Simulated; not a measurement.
# Hf4O8, BLYP: a self-consistent calculation at fixed positions

Program: an electronic-structure code (development build), plane waves with its own PAW datasets. The cell is strained, with displaced atoms. It was generated, and needn't be a real material.

## Input

Lengths are in Å, energies in eV and positions fractional. Keys for the starting density, mixing and convergence are left out.

```yaml
crystal:
  lattice:
    - [5.158014, -0.040711, -0.000539]
    - [-0.040988, 5.20723, -0.03912]
    - [-0.832679, -0.033243, 5.334945]
  atoms:
    - { symbol: Hf, position: [0.294958, 0.019676, 0.251766] }
    - { symbol: Hf, position: [0.741542, 0.520102, 0.286112] }
    - { symbol: Hf, position: [0.707536, 0.017754, 0.756894] }
    - { symbol: Hf, position: [0.259872, 0.440775, 0.719429] }
    - { symbol: O, position: [0.030048, 0.309373, 0.308685] }
    - { symbol: O, position: [0.911552, 0.819951, 0.116276] }
    - { symbol: O, position: [0.969313, 0.710116, 0.689432] }
    - { symbol: O, position: [0.09005, 0.150603, 0.83219] }
    - { symbol: O, position: [0.444942, 0.748532, 0.503343] }
    - { symbol: O, position: [0.554628, 0.246041, 0.057973] }
    - { symbol: O, position: [0.524496, 0.255632, 0.453602] }
    - { symbol: O, position: [0.45558, 0.78447, 0.045344] }
kpoints:
  mp_grid: { grid: [4, 4, 4], shift: [0.5, 0.0, 0.0] }
magnetization:
  spin_polarized: false
scf:
  occupations: { method: fermi_dirac }
  lower_state_search: "off"
hamiltonian:
  pseudopotentials: { kind: paw }
  xc: blyp
basis:
  ecutwfc: 420
```

## Result

- Free energy: -67551.9939 eV per cell, -5629.3328 eV per atom (its zero depends on the PAW datasets)
- Energy extrapolated to zero smearing: -67551.9939 eV per cell
- Valence electrons: 152
- k-points at the start of the run: 32
- Spin: not polarised

Electrons near each atom are the smooth valence density's integral over a sphere (radii in Å: Hf 1.40, O 0.95). The spheres may overlap, only waves up to 11 Å⁻¹ are summed, and the values aren't ionic charges.

| Atom | Electrons |
|---|---|
| Hf 1 | 24.73 |
| Hf 2 | 24.63 |
| Hf 3 | 23.99 |
| Hf 4 | 24.20 |
| O 5 | 5.87 |
| O 6 | 5.74 |
| O 7 | 5.70 |
| O 8 | 5.84 |
| O 9 | 5.79 |
| O 10 | 5.83 |
| O 11 | 5.95 |
| O 12 | 5.79 |

Long-wave Fourier components of the smooth valence density, as its integral over the cell times exp(-iG·r), in electrons:

| h k l | d, Å | Re | Im |
|---|---|---|---|
| 0 0 1 | 5.334 | -5.92 | -4.00 |
| 0 1 0 | 5.206 | 4.69 | -9.55 |
| 1 0 0 | 5.096 | -15.2 | -0.65 |
| 1 0 -1 | 4.007 | -1.12 | -3.20 |
| 0 1 -1 | 3.754 | 9.32 | -0.52 |
| 0 1 1 | 3.698 | 18.9 | 4.24 |
| 1 -1 0 | 3.675 | 2.56 | -4.15 |
| 1 1 0 | 3.610 | -18.4 | 0.62 |
| 1 0 1 | 3.429 | 5.71 | 7.30 |
| 1 -1 -1 | 3.180 | 65.4 | -2.84 |
| 1 1 -1 | 3.171 | 69.0 | 1.99 |
| 1 -1 1 | 2.893 | -59.0 | 4.04 |
| 1 1 1 | 2.836 | -60.8 | 2.68 |
| 0 0 2 | 2.667 | -54.7 | -0.85 |

This state isn't known to be the ground state.
